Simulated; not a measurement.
# NaIn5Sn4, r2SCANh: a self-consistent calculation at fixed positions

Program: an electronic-structure code (development build), plane waves with its own PAW datasets. The cell is a known structure type with other elements put in, at an estimated volume. It was generated, and needn't be a real material.

## Input

Lengths are in Å, energies in eV and positions fractional. Keys for the starting density, mixing and convergence are left out.

```yaml
crystal:
  lattice:
    - [5.172895, 0.0, 0.0]
    - [-2.586447, 4.479859, 0.0]
    - [-2.586447, 1.493286, 11.612468]
  atoms:
    - { symbol: Na, position: [0.499, 0.501, 0.497] }
    - { symbol: In, position: [0.591, 0.409, 0.773] }
    - { symbol: In, position: [0.939, 0.061, 0.817] }
    - { symbol: Sn, position: [0.7673, 0.2327, 0.3019] }
    - { symbol: Sn, position: [0.6785, 0.3215, 0.0355] }
    - { symbol: In, position: [0.855, 0.145, 0.565] }
    - { symbol: Sn, position: [0.2213, 0.7787, 0.6639] }
    - { symbol: In, position: [0.06, 0.94, 0.18] }
    - { symbol: Sn, position: [0.3137, 0.6863, 0.9411] }
    - { symbol: In, position: [0.138, 0.862, 0.414] }
kpoints:
  mp_grid: { grid: [2, 2, 1], shift: [0, 0, 0] }
magnetization:
  spin_polarized: false
scf:
  occupations: { method: fermi_dirac }
hamiltonian:
  pseudopotentials: { kind: paw }
  xc: r2scanh
basis:
  ecutwfc: 500
```

## Result

The hybrid ran on the mesh above. Its free energy and density were then corrected to a 4×4×2 mesh, by adding the change that an r2SCAN run showed between the two meshes.

- Free energy: -53700.1089 eV per cell, -5370.0109 eV per atom (its zero depends on the PAW datasets)
- Valence electrons: 130
- k-points at the start of the run: 3
- Spin: not polarised

Electrons near each atom are the smooth valence density's integral over a sphere (radii in Å: Na 1.40, In 1.40, Sn 1.40). The spheres may overlap, only waves up to 11 Å⁻¹ are summed, and the values aren't ionic charges.

| Atom | Electrons |
|---|---|
| Na 1 | 8.33 |
| In 2 | 11.46 |
| In 3 | 11.46 |
| Sn 4 | 12.15 |
| Sn 5 | 12.13 |
| In 6 | 11.46 |
| Sn 7 | 12.22 |
| In 8 | 11.36 |
| Sn 9 | 12.12 |
| In 10 | 11.50 |

Long-wave Fourier components of the smooth valence density, as its integral over the cell times exp(-iG·r), in electrons:

| h k l | d, Å | Re | Im |
|---|---|---|---|
| 0 0 1 | 11.613 | -4.26 | 11.5 |
| 0 0 2 | 5.806 | 0.31 | 4.45 |
| 1 0 0 | 4.443 | 9.20 | 5.52 |
| 1 -1 -1 | 4.443 | 9.19 | -5.50 |
| 0 1 0 | 4.443 | 9.20 | -5.52 |
| 1 0 -1 | 4.339 | -12.2 | 11.0 |
| 0 1 1 | 4.339 | -12.2 | -11.0 |
| 1 -1 0 | 4.339 | -12.2 | -11.0 |
| 1 0 1 | 3.984 | -0.78 | -6.14 |
| 1 -1 -2 | 3.984 | -0.77 | 6.12 |
| 0 1 -1 | 3.984 | -0.78 | 6.14 |
| 0 0 3 | 3.871 | -1.16 | -1.02 |
| 1 0 -2 | 3.768 | -12.8 | -1.97 |
| 1 -1 1 | 3.768 | -12.7 | 1.97 |

This state isn't known to be the ground state.
